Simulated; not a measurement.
# N8C4Pb4, r2SCAN: a self-consistent calculation at fixed positions

Program: an electronic-structure code (development build), plane waves with its own PAW datasets. The cell is strained, with displaced atoms. It was generated, and needn't be a real material.

## Input

Lengths are in Å, energies in eV and positions fractional. Keys for the starting density, mixing and convergence are left out.

```yaml
crystal:
  lattice:
    - [5.768289, -0.003973, 0.166073]
    - [-0.008393, 11.532455, 0.010841]
    - [0.11565, 0.003573, 3.669745]
  atoms:
    - { symbol: "N", position: [0.432522, 0.141566, 0.478811] }
    - { symbol: "N", position: [0.575253, 0.859298, 0.972395] }
    - { symbol: "N", position: [0.071779, 0.644695, 0.973626] }
    - { symbol: "N", position: [0.93137, 0.358622, 0.479607] }
    - { symbol: C, position: [0.62054, 0.098399, 0.451681] }
    - { symbol: C, position: [0.381206, 0.903685, 0.957393] }
    - { symbol: C, position: [0.879118, 0.60159, 0.954914] }
    - { symbol: C, position: [0.126849, 0.399174, 0.457961] }
    - { symbol: Pb, position: [0.111008, 0.134961, 0.998956] }
    - { symbol: Pb, position: [0.897848, 0.860689, 0.499569] }
    - { symbol: Pb, position: [0.387588, 0.636429, 0.49984] }
    - { symbol: Pb, position: [0.60839, 0.364697, 0.994963] }
    - { symbol: "N", position: [0.829933, 0.058331, 0.458119] }
    - { symbol: "N", position: [0.168463, 0.941236, 0.945475] }
    - { symbol: "N", position: [0.67678, 0.555405, 0.944464] }
    - { symbol: "N", position: [0.320332, 0.439057, 0.451333] }
kpoints:
  mp_grid: { grid: [3, 2, 5], shift: [0.5, 0.5, 0.0] }
magnetization:
  spin_polarized: false
scf:
  occupations: { method: fermi_dirac, width: 0.0103 }
  lower_state_search: "off"
hamiltonian:
  pseudopotentials: { kind: paw }
  xc: r2scan
basis:
  ecutwfc: 500
```

## Result

- Free energy: -51766.7786 eV per cell, -3235.4237 eV per atom (its zero depends on the PAW datasets)
- Energy extrapolated to zero smearing: -51766.7786 eV per cell
- Valence electrons: 112
- k-points at the start of the run: 15
- Spin: not polarised

Electrons near each atom are the smooth valence density's integral over a sphere (radii in Å: N 1.02, C 1.06, Pb 1.40). The spheres may overlap, only waves up to 11 Å⁻¹ are summed, and the values aren't ionic charges.

| Atom | Electrons |
|---|---|
| N 1 | 5.35 |
| N 2 | 5.26 |
| N 3 | 5.30 |
| N 4 | 5.30 |
| C 5 | 5.14 |
| C 6 | 4.95 |
| C 7 | 5.05 |
| C 8 | 5.35 |
| Pb 9 | 11.91 |
| Pb 10 | 11.89 |
| Pb 11 | 11.87 |
| Pb 12 | 11.91 |
| N 13 | 5.24 |
| N 14 | 5.23 |
| N 15 | 5.26 |
| N 16 | 5.43 |

Long-wave Fourier components of the smooth valence density, as its integral over the cell times exp(-iG·r), in electrons:

| h k l | d, Å | Re | Im |
|---|---|---|---|
| 0 1 0 | 11.532 | 0.04 | 0.14 |
| 0 2 0 | 5.766 | 7.21 | 0.22 |
| 1 0 0 | 5.760 | 0.75 | -0.64 |
| 1 -1 0 | 5.156 | 12.2 | -0.85 |
| 1 1 0 | 5.150 | 12.2 | 0.64 |
| 1 -2 0 | 4.078 | 13.3 | -0.14 |
| 1 2 0 | 4.072 | -14.1 | 0.23 |
| 0 3 0 | 3.844 | 0.22 | -1.17 |
| 0 0 1 | 3.665 | -0.25 | 0.99 |
| 0 1 1 | 3.495 | -4.53 | -3.45 |
| 0 1 -1 | 3.491 | 4.93 | -3.22 |
| 1 -3 0 | 3.200 | -4.22 | -0.34 |
| 1 3 0 | 3.195 | -4.10 | -0.88 |
| 1 0 1 | 3.180 | -0.73 | 0.55 |

This state isn't known to be the ground state.
